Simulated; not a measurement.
# DyS2Rb, PBE: a self-consistent calculation at fixed positions

Program: an electronic-structure code (development build), plane waves with its own PAW datasets. The cell is strained, with displaced atoms. It was generated, and needn't be a real material.

## Input

Lengths are in Å, energies in eV and positions fractional. Keys for the starting density, mixing and convergence are left out.

```yaml
crystal:
  lattice:
    - [2.115269, 3.588549, -0.023983]
    - [-2.095887, 3.577359, -0.026964]
    - [-0.000861, -2.443902, 7.721558]
  atoms:
    - { symbol: Dy, position: [0.496989, 0.490365, 0.499203] }
    - { symbol: S, position: [0.216234, 0.235129, 0.689717] }
    - { symbol: S, position: [0.773863, 0.760009, 0.313349] }
    - { symbol: Rb, position: [0.992013, 0.001687, 0.006404] }
kpoints:
  mp_grid: { grid: [5, 5, 3], shift: [0.0, 0.0, 0.5] }
magnetization:
  spin_polarized: false
scf:
  occupations: { method: fermi_dirac }
  lower_state_search: "off"
hamiltonian:
  pseudopotentials: { kind: paw }
  xc: pbe
basis:
  ecutwfc: 420
```

## Result

- Free energy: -15680.0690 eV per cell, -3920.0172 eV per atom (its zero depends on the PAW datasets)
- Energy extrapolated to zero smearing: -15679.6836 eV per cell
- Valence electrons: 41
- k-points at the start of the run: 38
- Spin: not polarised

Electrons near each atom are the smooth valence density's integral over a sphere (radii in Å: Dy 1.40, S 1.32, Rb 1.40). The spheres may overlap, only waves up to 11 Å⁻¹ are summed, and the values aren't ionic charges.

| Atom | Electrons |
|---|---|
| Dy 1 | 17.79 |
| S 2 | 5.30 |
| S 3 | 5.32 |
| Rb 4 | 7.46 |

Long-wave Fourier components of the smooth valence density, as the integral over the cell of the density times exp(-iG·r), in electrons:

| h k l | d, Å | Re | Im |
|---|---|---|---|
| 0 0 1 | 7.704 | -14.6 | -0.36 |
| 0 0 2 | 3.852 | 14.6 | -0.18 |
| 1 0 0 | 3.591 | -7.70 | 0.04 |
| 0 1 0 | 3.574 | -8.39 | -0.89 |
| 1 1 -1 | 3.548 | -8.01 | -0.59 |
| 1 0 -1 | 3.477 | 12.2 | 0.37 |
| 0 1 -1 | 3.465 | 12.4 | 0.76 |
| 1 1 0 | 3.408 | 12.2 | 0.99 |
| 1 0 1 | 3.071 | 21.8 | 0.45 |
| 1 1 -2 | 3.064 | 21.9 | 1.72 |
| 0 1 1 | 3.057 | 22.0 | 0.65 |
| 1 0 -2 | 2.868 | -5.60 | 0.54 |
| 0 1 -2 | 2.863 | -5.16 | -0.24 |
| 1 1 1 | 2.812 | -5.37 | -0.91 |

This state isn't known to be the ground state. Spin polarisation was switched off, and a magnetic state may lie much lower.
